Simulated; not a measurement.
# Ba2Cd2Ge2F2, r2SCAN with spin-orbit coupling: a self-consistent calculation at fixed positions

Program: an electronic-structure code (development build), plane waves with its own PAW datasets. The cell is a known structure type with other elements put in, at an estimated volume. It was generated, and needn't be a real material.

## Input

Lengths are in Å, energies in eV and positions fractional. Keys for the starting density, mixing and convergence are left out.

```yaml
crystal:
  lattice:
    - [4.477014, 0.0, 0.0]
    - [0.0, 4.477014, 0.0]
    - [0.0, 0.0, 9.52265]
  atoms:
    - { symbol: Ba, position: [0.25, 0.25, 0.35865] }
    - { symbol: Ba, position: [0.75, 0.75, 0.64135] }
    - { symbol: Cd, position: [0.25, 0.75, 0.0] }
    - { symbol: Cd, position: [0.75, 0.25, 0.0] }
    - { symbol: Ge, position: [0.25, 0.25, 0.81486] }
    - { symbol: Ge, position: [0.75, 0.75, 0.18514] }
    - { symbol: F, position: [0.25, 0.75, 0.5] }
    - { symbol: F, position: [0.75, 0.25, 0.5] }
kpoints:
  mp_grid: { grid: [4, 4, 2], shift: [0.0, 0.0, 0.5] }
magnetization:
  noncollinear: true
  spin_orbit: true
scf:
  occupations: { method: gaussian, width: 0.1275 }
hamiltonian:
  pseudopotentials: { kind: paw_fr }
  xc: r2scan
basis:
  ecutwfc: 500
```

## Result

- Free energy: -38650.1217 eV per cell, -4831.2652 eV per atom (its zero depends on the PAW datasets)
- Energy extrapolated to zero smearing: -38650.1070 eV per cell
- Valence electrons: 102
- k-points at the start of the run: 6
- Spin: spinor wavefunctions, with every site's spin moment under 0.01 μB

Electrons near each atom are the smooth valence density's integral over a sphere (radii in Å: Ba 1.40, Cd 1.40, Ge 1.40, F 0.96). The spheres may overlap, only waves up to 11 Å⁻¹ are summed, and the values aren't ionic charges.

| Atom | Electrons |
|---|---|
| Ba 1 | 7.34 |
| Ba 2 | 7.34 |
| Cd 3 | 18.71 |
| Cd 4 | 18.71 |
| Ge 5 | 12.80 |
| Ge 6 | 12.80 |
| F 7 | 6.75 |
| F 8 | 6.75 |

Long-wave Fourier components of the smooth valence density, as its integral over the cell times exp(-iG·r), in electrons:

| h k l | d, Å | Re | Im |
|---|---|---|---|
| 0 0 1 | 9.523 | 24.1 | 0.00 |
| 0 0 2 | 4.761 | 27.6 | 0.00 |
| 0 1 1 | 4.052 | 12.5 | 0.00 |
| 0 1 -1 | 4.052 | -12.5 | 0.00 |
| 1 0 1 | 4.052 | 12.5 | 0.00 |
| 1 0 -1 | 4.052 | -12.5 | 0.00 |
| 0 1 2 | 3.262 | 22.5 | 0.00 |
| 0 1 -2 | 3.262 | -22.5 | 0.00 |
| 1 0 2 | 3.262 | 22.5 | 0.00 |
| 1 0 -2 | 3.262 | -22.5 | 0.00 |
| 0 0 3 | 3.174 | 4.45 | 0.00 |
| 1 1 0 | 3.166 | 11.8 | 0.00 |
| 1 -1 0 | 3.166 | -11.8 | 0.00 |
| 1 1 1 | 3.004 | 12.5 | 0.00 |

This state isn't known to be the ground state.
